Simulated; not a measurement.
# Mg4Ge2Cl8, a composed functional: a self-consistent calculation at fixed positions

Program: an electronic-structure code (development build), plane waves with its own PAW datasets. The cell is a known structure type with other elements put in, at an estimated volume. It was generated, and needn't be a real material.

## Input

Lengths are in Å, energies in eV and positions fractional. Keys for the starting density, mixing and convergence are left out.

```yaml
crystal:
  lattice:
    - [0.0, 5.099809, 5.099809]
    - [5.099809, 0.0, 5.099809]
    - [5.099809, 5.099809, 0.0]
  atoms:
    - { symbol: Mg, position: [0.0, 0.0, 0.0] }
    - { symbol: Mg, position: [0.5, 0.0, 0.0] }
    - { symbol: Mg, position: [0.0, 0.0, 0.5] }
    - { symbol: Mg, position: [0.0, 0.5, 0.0] }
    - { symbol: Ge, position: [0.625, 0.625, 0.625] }
    - { symbol: Ge, position: [0.375, 0.375, 0.375] }
    - { symbol: Cl, position: [0.7498, 0.7498, 0.2506] }
    - { symbol: Cl, position: [0.2502, 0.7494, 0.2502] }
    - { symbol: Cl, position: [0.7498, 0.7498, 0.7498] }
    - { symbol: Cl, position: [0.7494, 0.2502, 0.2502] }
    - { symbol: Cl, position: [0.7498, 0.2506, 0.7498] }
    - { symbol: Cl, position: [0.2502, 0.2502, 0.7494] }
    - { symbol: Cl, position: [0.2506, 0.7498, 0.7498] }
    - { symbol: Cl, position: [0.2502, 0.2502, 0.2502] }
kpoints:
  mp_grid: { grid: [3, 3, 3], shift: [0.0, 0.0, 0.0] }
magnetization:
  spin_polarized: false
scf:
  occupations: { method: fermi_dirac }
  lower_state_search: "off"
hamiltonian:
  pseudopotentials: { kind: paw }
  xc: { exchange: r2scan, correlation: pbe }
basis:
  ecutwfc: 500
```

## Result

- Free energy: -24984.2321 eV per cell, -1784.5880 eV per atom (its zero depends on the PAW datasets)
- Energy extrapolated to zero smearing: -24984.1424 eV per cell
- Valence electrons: 124
- k-points at the start of the run: 4
- Spin: not polarised

Electrons near each atom are the smooth valence density's integral over a sphere (radii in Å: Mg 1.40, Ge 1.40, Cl 1.28). The spheres may overlap, only waves up to 11 Å⁻¹ are summed, and the values aren't ionic charges.

| Atom | Electrons |
|---|---|
| Mg 1 | 9.00 |
| Mg 2 | 9.00 |
| Mg 3 | 9.00 |
| Mg 4 | 9.00 |
| Ge 5 | 13.57 |
| Ge 6 | 13.57 |
| Cl 7 | 6.44 |
| Cl 8 | 6.44 |
| Cl 9 | 6.44 |
| Cl 10 | 6.44 |
| Cl 11 | 6.44 |
| Cl 12 | 6.44 |
| Cl 13 | 6.44 |
| Cl 14 | 6.44 |

Long-wave Fourier components of the smooth valence density, as its integral over the cell times exp(-iG·r), in electrons:

| h k l | d, Å | Re | Im |
|---|---|---|---|
| 0 0 1 | 5.889 | -0.13 | 0.00 |
| 0 1 0 | 5.889 | -0.13 | 0.00 |
| 1 0 0 | 5.889 | -0.13 | 0.00 |
| 1 1 1 | 5.889 | 0.13 | 0.00 |
| 0 1 -1 | 3.606 | 21.4 | 0.00 |
| 1 0 -1 | 3.606 | 21.4 | 0.00 |
| 1 1 2 | 3.606 | -21.4 | 0.00 |
| 1 2 1 | 3.606 | -21.4 | 0.00 |
| 1 -1 0 | 3.606 | 21.4 | 0.00 |
| 2 1 1 | 3.606 | -21.4 | 0.00 |
| 0 1 2 | 3.075 | 27.9 | 0.00 |
| 0 2 1 | 3.075 | 27.9 | 0.00 |
| 1 0 2 | 3.075 | 27.9 | 0.00 |
| 1 1 -1 | 3.075 | -27.9 | 0.00 |

This state isn't known to be the ground state.
